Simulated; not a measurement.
# Zr2Cd6, a composed functional: a self-consistent calculation at fixed positions

Program: an electronic-structure code (development build), plane waves with its own PAW datasets. The cell is a known structure type with other elements put in, at an estimated volume. It was generated, and needn't be a real material.

## Input

Lengths are in Å, energies in eV and positions fractional. Keys for the starting density, mixing and convergence are left out.

```yaml
crystal:
  lattice:
    - [3.10316, 5.374828, 0.0]
    - [-3.10316, 5.374828, 0.0]
    - [0.0, 0.0, 5.684134]
  atoms:
    - { symbol: Zr, position: [0.0, 0.0, 0.0] }
    - { symbol: Zr, position: [0.0, 0.0, 0.5] }
    - { symbol: Cd, position: [0.325, 0.675, 0.25] }
    - { symbol: Cd, position: [0.325, 0.0, 0.75] }
    - { symbol: Cd, position: [0.0, 0.325, 0.25] }
    - { symbol: Cd, position: [0.675, 0.325, 0.75] }
    - { symbol: Cd, position: [0.675, 0.0, 0.25] }
    - { symbol: Cd, position: [0.0, 0.675, 0.75] }
kpoints:
  mp_grid: { grid: [2, 2, 2], shift: [0, 0, 0] }
magnetization:
  spin_polarized: false
scf:
  occupations: { method: fermi_dirac, width: 0.0102 }
hamiltonian:
  pseudopotentials: { kind: paw }
  xc:
    exchange: pbe
    correlation: pbe
    exx: { coeff: 0.288, omega: 0.334 }
basis:
  ecutwfc: 420
```

## Result

The hybrid ran on the mesh above. Its free energy and density were then corrected to a 4×4×3 mesh, by adding the change that a PBE run showed between the two meshes.

- Free energy: -57912.4676 eV per cell, -7239.0584 eV per atom (its zero depends on the PAW datasets)
- Valence electrons: 144
- k-points at the start of the run: 4
- Spin: not polarised

Electrons near each atom are the smooth valence density's integral over a sphere (radii in Å: Zr 1.40, Cd 1.40). The spheres may overlap, only waves up to 11 Å⁻¹ are summed, and the values aren't ionic charges.

| Atom | Electrons |
|---|---|
| Zr 1 | 10.92 |
| Zr 2 | 10.92 |
| Cd 3 | 18.98 |
| Cd 4 | 18.98 |
| Cd 5 | 18.98 |
| Cd 6 | 18.98 |
| Cd 7 | 18.98 |
| Cd 8 | 18.98 |

Long-wave Fourier components of the smooth valence density, as its integral over the cell times exp(-iG·r), in electrons:

| h k l | d, Å | Re | Im |
|---|---|---|---|
| 0 1 0 | 5.375 | 22.1 | 0.00 |
| 1 0 0 | 5.375 | 22.1 | 0.00 |
| 1 1 0 | 5.375 | 22.1 | 0.00 |
| 1 2 0 | 3.103 | -28.8 | 0.00 |
| 1 -1 0 | 3.103 | -28.8 | 0.00 |
| 2 1 0 | 3.103 | -28.8 | 0.00 |
| 0 0 2 | 2.842 | -66.7 | 0.00 |
| 1 -1 1 | 2.724 | 64.8 | 0.00 |
| 1 -1 -1 | 2.724 | -64.8 | 0.00 |
| 1 2 1 | 2.724 | 64.8 | 0.00 |
| 1 2 -1 | 2.724 | -64.8 | 0.00 |
| 2 1 1 | 2.724 | -64.8 | 0.00 |
| 2 1 -1 | 2.724 | 64.8 | 0.00 |
| 0 2 0 | 2.687 | 5.65 | 0.00 |

This state isn't known to be the ground state.
